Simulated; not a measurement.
# O8Dy2Cr2, r2SCAN: a self-consistent calculation at fixed positions

Program: an electronic-structure code (development build), plane waves with its own PAW datasets. The cell is a slab in vacuum. It was generated, and needn't be a real material.

## Input

Lengths are in Å, energies in eV and positions fractional. Keys for the starting density, mixing and convergence are left out.

```yaml
crystal:
  lattice:
    - [5.926768, 0.0, 0.0]
    - [-1.732491, 5.521855, 0.0]
    - [0.0, 0.0, 16.554821]
  atoms:
    - { symbol: O, position: [0.968692, 0.49589, 0.024781] }
    - { symbol: O, position: [0.217902, 0.251212, 0.133939] }
    - { symbol: O, position: [0.5029, 0.97671, 0.019138] }
    - { symbol: O, position: [0.735229, 0.732918, 0.121907] }
    - { symbol: Dy, position: [0.935161, 0.526648, 0.171468] }
    - { symbol: Dy, position: [0.361535, 0.094442, 0.243964] }
    - { symbol: O, position: [0.027553, 0.843695, 0.263966] }
    - { symbol: O, position: [0.590107, 0.446072, 0.261698] }
    - { symbol: O, position: [0.300456, 0.768961, 0.157568] }
    - { symbol: O, position: [0.660186, 0.18315, 0.163302] }
    - { symbol: Cr, position: [0.167015, 0.322502, 0.047403] }
    - { symbol: Cr, position: [0.566259, 0.912877, 0.108767] }
kpoints:
  mp_grid: { grid: [3, 3, 1], shift: [0.5, 0.5, 0.0] }
magnetization:
  spin_polarized: false
scf:
  occupations: { method: fermi_dirac }
  lower_state_search: standard
hamiltonian:
  pseudopotentials: { kind: paw }
  xc: r2scan
basis:
  ecutwfc: 500
```

## Result

- Free energy: -32540.3384 eV per cell, -2711.6949 eV per atom (its zero depends on the PAW datasets)
- Energy extrapolated to zero smearing: -32540.0982 eV per cell
- Valence electrons: 116
- k-points at the start of the run: 5
- Spin: not polarised

Electrons near each atom are the smooth valence density's integral over a sphere (radii in Å: O 0.95, Dy 1.40, Cr 1.40). The spheres may overlap, only waves up to 11 Å⁻¹ are summed, and the values aren't ionic charges.

| Atom | Electrons |
|---|---|
| O 1 | 5.55 |
| O 2 | 5.87 |
| O 3 | 5.67 |
| O 4 | 5.76 |
| Dy 5 | 17.97 |
| Dy 6 | 18.13 |
| O 7 | 5.56 |
| O 8 | 5.53 |
| O 9 | 5.74 |
| O 10 | 5.79 |
| Cr 11 | 14.69 |
| Cr 12 | 16.29 |

Long-wave Fourier components of the smooth valence density, as the integral over the cell of the density times exp(-iG·r), in electrons:

| h k l | d, Å | Re | Im |
|---|---|---|---|
| 0 0 1 | 16.555 | 59.2 | -81.6 |
| 0 0 2 | 8.277 | -21.0 | -60.1 |
| 1 0 0 | 5.655 | -3.71 | -8.65 |
| 0 1 0 | 5.522 | 2.14 | -6.80 |
| 0 0 3 | 5.518 | -23.1 | -3.95 |
| 1 0 1 | 5.351 | -3.51 | 2.44 |
| 1 0 -1 | 5.351 | 6.86 | -7.30 |
| 0 1 1 | 5.238 | -6.24 | -6.92 |
| 0 1 -1 | 5.238 | -0.10 | 0.45 |
| 1 -1 0 | 4.720 | -20.3 | -13.9 |
| 1 0 2 | 4.669 | 8.40 | 0.47 |
| 1 0 -2 | 4.669 | 3.16 | 2.22 |
| 0 1 2 | 4.593 | -4.22 | 2.58 |
| 0 1 -2 | 4.593 | -7.38 | -4.42 |

This state isn't known to be the ground state. Spin polarisation was switched off, and a magnetic state may lie much lower.
